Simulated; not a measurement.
# Pd16Ga7Pb, r2SCAN: a self-consistent calculation at fixed positions

Program: an electronic-structure code (development build), plane waves with its own PAW datasets. The cell is a crystal's, with a point defect. It was generated, and needn't be a real material.

## Input

Lengths are in Å, energies in eV and positions fractional. Keys for the starting density, mixing and convergence are left out.

```yaml
crystal:
  lattice:
    - [5.398474, -0.101068, -0.047367]
    - [-0.149531, 8.49228, 0.467173]
    - [-0.067266, 0.448416, 8.550836]
  atoms:
    - { symbol: Pd, position: [0.168097, 0.123127, 0.057015] }
    - { symbol: Pd, position: [0.154884, 0.644059, 0.06003] }
    - { symbol: Pd, position: [0.337795, 0.38088, 0.561806] }
    - { symbol: Pd, position: [0.368718, 0.878941, 0.569131] }
    - { symbol: Pd, position: [0.668233, 0.106183, 0.445315] }
    - { symbol: Pd, position: [0.672048, 0.618506, 0.425702] }
    - { symbol: Pd, position: [0.831651, 0.384078, 0.913714] }
    - { symbol: Pd, position: [0.856075, 0.881974, 0.933375] }
    - { symbol: Pd, position: [0.029337, 0.143567, 0.706955] }
    - { symbol: Pd, position: [0.06031, 0.609889, 0.707724] }
    - { symbol: Pd, position: [0.435004, 0.378901, 0.217125] }
    - { symbol: Pd, position: [0.449402, 0.8864, 0.21859] }
    - { symbol: Pd, position: [0.526246, 0.116946, 0.778506] }
    - { symbol: Pd, position: [0.572805, 0.63049, 0.789258] }
    - { symbol: Pd, position: [0.956843, 0.37773, 0.263858] }
    - { symbol: Pd, position: [0.957124, 0.86564, 0.266406] }
    - { symbol: Ga, position: [0.197254, 0.115167, 0.406255] }
    - { symbol: Ga, position: [0.228917, 0.63429, 0.393932] }
    - { symbol: Ga, position: [0.311841, 0.352942, 0.907402] }
    - { symbol: Ga, position: [0.297541, 0.881461, 0.903896] }
    - { symbol: Ga, position: [0.672857, 0.114944, 0.101334] }
    - { symbol: Ga, position: [0.716479, 0.636918, 0.133312] }
    - { symbol: Pb, position: [0.782806, 0.40086, 0.598249] }
    - { symbol: Ga, position: [0.752888, 0.868388, 0.607058] }
kpoints:
  mp_grid: { grid: [4, 2, 2], shift: [0.0, 0.0, 0.0] }
magnetization:
  spin_polarized: false
scf:
  occupations: { method: cold, width: 0.0132 }
  lower_state_search: "off"
hamiltonian:
  pseudopotentials: { kind: paw }
  xc: r2scan
basis:
  ecutwfc: 500
```

## Result

- Free energy: -150232.4045 eV per cell, -6259.6835 eV per atom (its zero depends on the PAW datasets)
- Energy extrapolated to zero smearing: -150232.4045 eV per cell
- Valence electrons: 393
- k-points at the start of the run: 12
- Spin: not polarised

Electrons near each atom are the smooth valence density's integral over a sphere (radii in Å: Pd 1.40, Ga 1.40, Pb 1.40). The spheres may overlap, only waves up to 11 Å⁻¹ are summed, and the values aren't ionic charges.

| Atom | Electrons |
|---|---|
| Pd 1 | 17.35 |
| Pd 2 | 17.33 |
| Pd 3 | 17.47 |
| Pd 4 | 17.57 |
| Pd 5 | 17.34 |
| Pd 6 | 17.61 |
| Pd 7 | 17.30 |
| Pd 8 | 17.33 |
| Pd 9 | 17.28 |
| Pd 10 | 17.34 |
| Pd 11 | 17.24 |
| Pd 12 | 17.36 |
| Pd 13 | 17.32 |
| Pd 14 | 17.28 |
| Pd 15 | 17.23 |
| Pd 16 | 17.32 |
| Ga 17 | 11.98 |
| Ga 18 | 12.09 |
| Ga 19 | 12.08 |
| Ga 20 | 12.21 |
| Ga 21 | 12.02 |
| Ga 22 | 12.13 |
| Pb 23 | 12.52 |
| Ga 24 | 12.52 |

Long-wave Fourier components of the smooth valence density, as the integral over the cell of the density times exp(-iG·r), in electrons:

| h k l | d, Å | Re | Im |
|---|---|---|---|
| 0 0 1 | 8.513 | -0.14 | 0.44 |
| 0 1 0 | 8.452 | 2.11 | 3.98 |
| 0 1 1 | 6.346 | 11.7 | -0.57 |
| 0 1 -1 | 5.701 | -2.38 | -0.05 |
| 1 0 0 | 5.396 | -6.24 | 0.18 |
| 1 -1 0 | 4.622 | -0.69 | -2.80 |
| 1 0 -1 | 4.586 | 23.5 | -2.73 |
| 1 0 1 | 4.529 | 15.3 | -6.43 |
| 1 1 0 | 4.477 | -14.9 | -3.39 |
| 0 0 2 | 4.256 | -6.51 | -5.64 |
| 0 2 0 | 4.226 | 7.63 | -0.15 |
| 1 -1 -1 | 4.187 | 4.83 | -8.40 |
| 1 1 1 | 4.038 | 7.43 | 1.21 |
| 0 1 2 | 3.976 | 10.0 | -4.45 |

This state isn't known to be the ground state.
